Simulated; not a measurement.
# Th2Zn4, PBE: a self-consistent calculation at fixed positions

Program: an electronic-structure code (development build), plane waves with its own PAW datasets. The cell is a known structure type with other elements put in, at an estimated volume. It was generated, and needn't be a real material.

## Input

Lengths are in Å, energies in eV and positions fractional. Keys for the starting density, mixing and convergence are left out.

```yaml
crystal:
  lattice:
    - [0.0, 3.982671, 3.982671]
    - [3.982671, 0.0, 3.982671]
    - [3.982671, 3.982671, 0.0]
  atoms:
    - { symbol: Th, position: [0.0, 0.0, 0.0] }
    - { symbol: Th, position: [0.25, 0.25, 0.25] }
    - { symbol: Zn, position: [0.625, 0.625, 0.625] }
    - { symbol: Zn, position: [0.125, 0.625, 0.625] }
    - { symbol: Zn, position: [0.625, 0.625, 0.125] }
    - { symbol: Zn, position: [0.625, 0.125, 0.625] }
kpoints:
  mp_grid: { grid: [4, 4, 4], shift: [0.0, 0.0, 0.0] }
magnetization:
  spin_polarized: false
scf:
  occupations: { method: fermi_dirac }
  lower_state_search: "off"
hamiltonian:
  pseudopotentials: { kind: paw }
  xc: pbe
basis:
  ecutwfc: 420
```

## Result

- Free energy: -39744.9517 eV per cell, -6624.1586 eV per atom (its zero depends on the PAW datasets)
- Energy extrapolated to zero smearing: -39744.8968 eV per cell
- Valence electrons: 72
- k-points at the start of the run: 8
- Spin: not polarised

Electrons near each atom are the smooth valence density's integral over a sphere (radii in Å: Th 1.40, Zn 1.40). The spheres may overlap, only waves up to 11 Å⁻¹ are summed, and the values aren't ionic charges.

| Atom | Electrons |
|---|---|
| Th 1 | 8.61 |
| Th 2 | 8.61 |
| Zn 3 | 11.21 |
| Zn 4 | 11.21 |
| Zn 5 | 11.21 |
| Zn 6 | 11.21 |

Long-wave Fourier components of the smooth valence density, as the integral over the cell of the density times exp(-iG·r), in electrons:

| h k l | d, Å | Re | Im |
|---|---|---|---|
| 0 0 1 | 4.599 | -7.23 | 7.23 |
| 0 1 0 | 4.599 | -7.23 | 7.23 |
| 1 0 0 | 4.599 | -7.23 | 7.23 |
| 1 1 1 | 4.599 | -7.23 | -7.23 |
| 1 2 1 | 2.816 | 6.43 | 0.00 |
| 2 1 1 | 2.816 | 6.43 | 0.00 |
| 0 1 -1 | 2.816 | 6.43 | 0.00 |
| 1 0 -1 | 2.816 | 6.43 | 0.00 |
| 1 1 2 | 2.816 | 6.43 | 0.00 |
| 1 -1 0 | 2.816 | 6.43 | 0.00 |
| 1 1 -1 | 2.402 | 12.5 | -12.5 |
| 1 2 0 | 2.402 | 12.5 | 12.5 |
| 2 1 0 | 2.402 | 12.5 | 12.5 |
| 2 2 1 | 2.402 | 12.5 | -12.5 |

This state isn't known to be the ground state.
